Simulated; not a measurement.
# I4Pt2, r2SCAN: a self-consistent calculation at fixed positions

Program: an electronic-structure code (development build), plane waves with its own PAW datasets. The cell is a known structure type with other elements put in, then strained and with its atoms displaced. It was generated, and needn't be a real material.

## Input

Lengths are in Å, energies in eV and positions fractional. Keys for the starting density, mixing and convergence are left out.

```yaml
crystal:
  lattice:
    - [4.407772, -0.052578, -0.120583]
    - [-0.052578, 4.479482, -0.044771]
    - [-0.2767, -0.102735, 10.226985]
  atoms:
    - { symbol: I, position: [0.293896, 0.320643, 0.665305] }
    - { symbol: I, position: [0.778519, 0.722912, 0.330268] }
    - { symbol: I, position: [0.214552, 0.19479, 0.212535] }
    - { symbol: I, position: [0.734995, 0.696453, 0.792873] }
    - { symbol: Pt, position: [0.695081, 0.255635, 0.986079] }
    - { symbol: Pt, position: [0.23124, 0.781568, 0.987858] }
kpoints:
  mp_grid: { grid: [4, 4, 2], shift: [0.5, 0.0, 0.5] }
magnetization:
  spin_polarized: false
scf:
  occupations: { method: fermi_dirac }
  lower_state_search: "off"
hamiltonian:
  pseudopotentials: { kind: paw }
  xc: r2scan
basis:
  ecutwfc: 500
```

## Result

- Free energy: -55181.2742 eV per cell, -9196.8790 eV per atom (its zero depends on the PAW datasets)
- Energy extrapolated to zero smearing: -55181.1790 eV per cell
- Valence electrons: 104
- k-points at the start of the run: 16
- Spin: not polarised

Electrons near each atom are the smooth valence density's integral over a sphere (radii in Å: I 1.40, Pt 1.40). The spheres may overlap, only waves up to 11 Å⁻¹ are summed, and the values aren't ionic charges.

| Atom | Electrons |
|---|---|
| I 1 | 15.06 |
| I 2 | 14.99 |
| I 3 | 14.89 |
| I 4 | 14.95 |
| Pt 5 | 16.63 |
| Pt 6 | 16.64 |

Long-wave Fourier components of the smooth valence density, as its integral over the cell times exp(-iG·r), in electrons:

| h k l | d, Å | Re | Im |
|---|---|---|---|
| 0 0 1 | 10.214 | 26.2 | 2.41 |
| 0 0 2 | 5.107 | -8.63 | 5.31 |
| 0 1 0 | 4.478 | -5.43 | 0.83 |
| 1 0 0 | 4.402 | -2.72 | -0.23 |
| 0 1 -1 | 4.133 | 7.75 | 10.6 |
| 1 0 -1 | 4.125 | 0.54 | 8.90 |
| 0 1 1 | 4.070 | 4.02 | -10.7 |
| 1 0 1 | 3.964 | -4.39 | -8.91 |
| 1 0 -2 | 3.428 | 26.0 | -3.34 |
| 0 0 3 | 3.405 | 30.3 | 7.63 |
| 0 1 -2 | 3.402 | 32.8 | -0.20 |
| 0 1 2 | 3.332 | -22.4 | -1.42 |
| 1 0 2 | 3.248 | -31.7 | 1.05 |
| 1 -1 0 | 3.178 | 19.4 | -13.5 |

This state isn't known to be the ground state.
